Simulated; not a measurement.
# Ba2Au4S4, PBE: a self-consistent calculation at fixed positions

Program: an electronic-structure code (development build), plane waves with its own PAW datasets. The cell is strained, with displaced atoms. It was generated, and needn't be a real material.

## Input

Lengths are in Å, energies in eV and positions fractional. Keys for the starting density, mixing and convergence are left out.

```yaml
crystal:
  lattice:
    - [-0.095554, 6.443722, -0.157021]
    - [6.520125, -0.095554, -0.185445]
    - [3.397843, 3.331201, -6.508059]
  atoms:
    - { symbol: Ba, position: [0.338969, 0.603646, 0.775731] }
    - { symbol: Ba, position: [0.610742, 0.357798, 0.24876] }
    - { symbol: Au, position: [0.00137, 0.509208, 0.507234] }
    - { symbol: Au, position: [0.517218, 0.019484, 0.999478] }
    - { symbol: Au, position: [0.99222, 0.995707, 0.493557] }
    - { symbol: Au, position: [0.997641, 0.996701, 0.982502] }
    - { symbol: S, position: [0.145347, 0.386836, 0.234357] }
    - { symbol: S, position: [0.39919, 0.14493, 0.719597] }
    - { symbol: S, position: [0.902649, 0.632189, 0.744256] }
    - { symbol: S, position: [0.623451, 0.884641, 0.235439] }
kpoints:
  mp_grid: { grid: [3, 3, 3], shift: [0.5, 0.0, 0.5] }
magnetization:
  spin_polarized: false
scf:
  occupations: { method: fermi_dirac }
  lower_state_search: "off"
hamiltonian:
  pseudopotentials: { kind: paw }
  xc: pbe
basis:
  ecutwfc: 420
```

## Result

- Free energy: -68113.2339 eV per cell, -6811.3234 eV per atom (its zero depends on the PAW datasets)
- Energy extrapolated to zero smearing: -68113.2339 eV per cell
- Valence electrons: 120
- k-points at the start of the run: 14
- Spin: not polarised

Electrons near each atom are the smooth valence density's integral over a sphere (radii in Å: Ba 1.40, Au 1.40, S 1.32). The spheres may overlap, only waves up to 11 Å⁻¹ are summed, and the values aren't ionic charges.

| Atom | Electrons |
|---|---|
| Ba 1 | 7.37 |
| Ba 2 | 7.36 |
| Au 3 | 17.88 |
| Au 4 | 18.00 |
| Au 5 | 18.05 |
| Au 6 | 18.00 |
| S 7 | 5.48 |
| S 8 | 5.41 |
| S 9 | 5.71 |
| S 10 | 5.77 |

Long-wave Fourier components of the smooth valence density, as its integral over the cell times exp(-iG·r), in electrons:

| h k l | d, Å | Re | Im |
|---|---|---|---|
| 0 0 1 | 6.323 | 1.00 | 1.84 |
| 0 1 1 | 5.931 | 21.9 | -2.83 |
| 1 0 1 | 5.856 | -23.1 | 5.03 |
| 0 1 0 | 5.654 | 22.5 | -1.71 |
| 1 0 0 | 5.622 | 23.4 | 0.66 |
| 1 -1 0 | 4.651 | -1.40 | -0.75 |
| 1 1 1 | 4.506 | -0.57 | 2.21 |
| 1 1 2 | 3.809 | 4.69 | 10.1 |
| 1 -1 -1 | 3.756 | -4.79 | 2.90 |
| 1 -1 1 | 3.736 | 4.51 | 1.74 |
| 0 1 2 | 3.637 | 31.4 | 4.29 |
| 1 0 2 | 3.611 | 32.7 | 6.02 |
| 1 1 0 | 3.544 | -4.11 | 10.4 |
| 1 0 -1 | 3.447 | -32.0 | -2.17 |

This state isn't known to be the ground state.
